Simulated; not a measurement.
# EuS, r2SCAN: a self-consistent calculation at fixed positions

Program: an electronic-structure code (development build), plane waves with its own PAW datasets. The cell is a known structure type with other elements put in, then strained and with its atoms displaced. It was generated, and needn't be a real material.

## Input

Lengths are in Å, energies in eV and positions fractional. Keys for the starting density, mixing and convergence are left out.

```yaml
crystal:
  lattice:
    - [-0.133365, 3.048073, 2.996824]
    - [2.822355, -0.054714, 2.918173]
    - [2.826048, 2.973115, -0.058407]
  atoms:
    - { symbol: Eu, position: [0.989534, 0.001051, 0.009302] }
    - { symbol: S, position: [0.503062, 0.572082, 0.528418] }
kpoints:
  mp_grid: { grid: [5, 5, 5], shift: [0.5, 0.0, 0.0] }
magnetization:
  spin_polarized: false
scf:
  occupations: { method: gaussian, width: 0.1478 }
  lower_state_search: standard
hamiltonian:
  pseudopotentials: { kind: paw }
  xc: r2scan
basis:
  ecutwfc: 500
```

## Result

- Free energy: -9683.0061 eV per cell, -4841.5030 eV per atom (its zero depends on the PAW datasets)
- Energy extrapolated to zero smearing: -9682.9702 eV per cell
- Valence electrons: 23
- k-points at the start of the run: 63
- Spin: not polarised

Electrons near each atom are the smooth valence density's integral over a sphere (radii in Å: Eu 1.40, S 1.32). The spheres may overlap, only waves up to 11 Å⁻¹ are summed, and the values aren't ionic charges.

| Atom | Electrons |
|---|---|
| Eu 1 | 14.76 |
| S 2 | 5.42 |

Long-wave Fourier components of the smooth valence density, as the integral over the cell of the density times exp(-iG·r), in electrons:

| h k l | d, Å | Re | Im |
|---|---|---|---|
| 1 0 0 | 3.541 | 7.54 | 0.80 |
| 0 0 1 | 3.424 | 7.49 | -0.04 |
| 0 1 0 | 3.416 | 7.80 | 1.39 |
| 1 1 1 | 3.332 | 8.05 | 1.95 |
| 1 0 1 | 3.036 | 12.5 | -0.48 |
| 1 1 0 | 2.984 | 12.0 | -0.65 |
| 0 1 1 | 2.886 | 11.3 | -2.09 |
| 1 -1 0 | 2.139 | 7.53 | 0.94 |
| 2 1 1 | 2.134 | 7.40 | -0.22 |
| 1 0 -1 | 2.125 | 7.47 | 0.98 |
| 0 1 -1 | 2.123 | 7.51 | 0.06 |
| 1 1 2 | 2.048 | 6.76 | -1.01 |
| 1 2 1 | 2.028 | 6.44 | -0.78 |
| 2 0 1 | 1.853 | 4.79 | 0.49 |

This state isn't known to be the ground state. Spin polarisation was switched off, and a magnetic state may lie much lower.
